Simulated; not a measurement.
# LaIn3, r2SCAN: a self-consistent calculation at fixed positions

Program: an electronic-structure code (development build), plane waves with its own PAW datasets. The cell is a known structure type with other elements put in, then strained and with its atoms displaced. It was generated, and needn't be a real material.

## Input

Lengths are in Å, energies in eV and positions fractional. Keys for the starting density, mixing and convergence are left out.

```yaml
crystal:
  lattice:
    - [4.670273, 0.016053, -0.014317]
    - [0.016053, 4.709835, 0.027984]
    - [-0.014317, 0.027984, 4.708353]
  atoms:
    - { symbol: La, position: [0.988221, 0.0313, 0.94411] }
    - { symbol: In, position: [0.067499, 0.514547, 0.541892] }
    - { symbol: In, position: [0.552251, 0.997291, 0.505964] }
    - { symbol: In, position: [0.465565, 0.469406, 0.963938] }
kpoints:
  mp_grid: { grid: [4, 4, 4], shift: [0.0, 0.0, 0.0] }
magnetization:
  spin_polarized: false
scf:
  occupations: { method: fermi_dirac }
  lower_state_search: "off"
hamiltonian:
  pseudopotentials: { kind: paw }
  xc: r2scan
basis:
  ecutwfc: 500
```

## Result

- Free energy: -23101.2878 eV per cell, -5775.3219 eV per atom (its zero depends on the PAW datasets)
- Energy extrapolated to zero smearing: -23101.2548 eV per cell
- Valence electrons: 50
- k-points at the start of the run: 36
- Spin: not polarised

Electrons near each atom are the smooth valence density's integral over a sphere (radii in Å: La 1.40, In 1.40). The spheres may overlap, only waves up to 11 Å⁻¹ are summed, and the values aren't ionic charges.

| Atom | Electrons |
|---|---|
| La 1 | 8.34 |
| In 2 | 11.57 |
| In 3 | 11.52 |
| In 4 | 11.56 |

Long-wave Fourier components of the smooth valence density, as its integral over the cell times exp(-iG·r), in electrons:

| h k l | d, Å | Re | Im |
|---|---|---|---|
| 0 1 0 | 4.710 | -3.06 | -2.23 |
| 0 0 1 | 4.708 | -3.49 | 7.73 |
| 1 0 0 | 4.670 | -3.30 | -2.53 |
| 0 1 1 | 3.350 | -3.46 | -5.34 |
| 1 1 0 | 3.328 | -2.86 | 9.28 |
| 1 0 -1 | 3.326 | -4.05 | -2.28 |
| 0 1 -1 | 3.310 | -4.44 | -1.20 |
| 1 0 1 | 3.305 | -1.95 | 0.67 |
| 1 -1 0 | 3.305 | -2.85 | 6.89 |
| 1 1 1 | 2.723 | 20.0 | -2.38 |
| 1 -1 -1 | 2.721 | 23.4 | -4.22 |
| 1 1 -1 | 2.712 | 22.8 | -3.77 |
| 1 -1 1 | 2.689 | 21.1 | -2.85 |
| 0 2 0 | 2.355 | 19.2 | 0.46 |

This state isn't known to be the ground state.
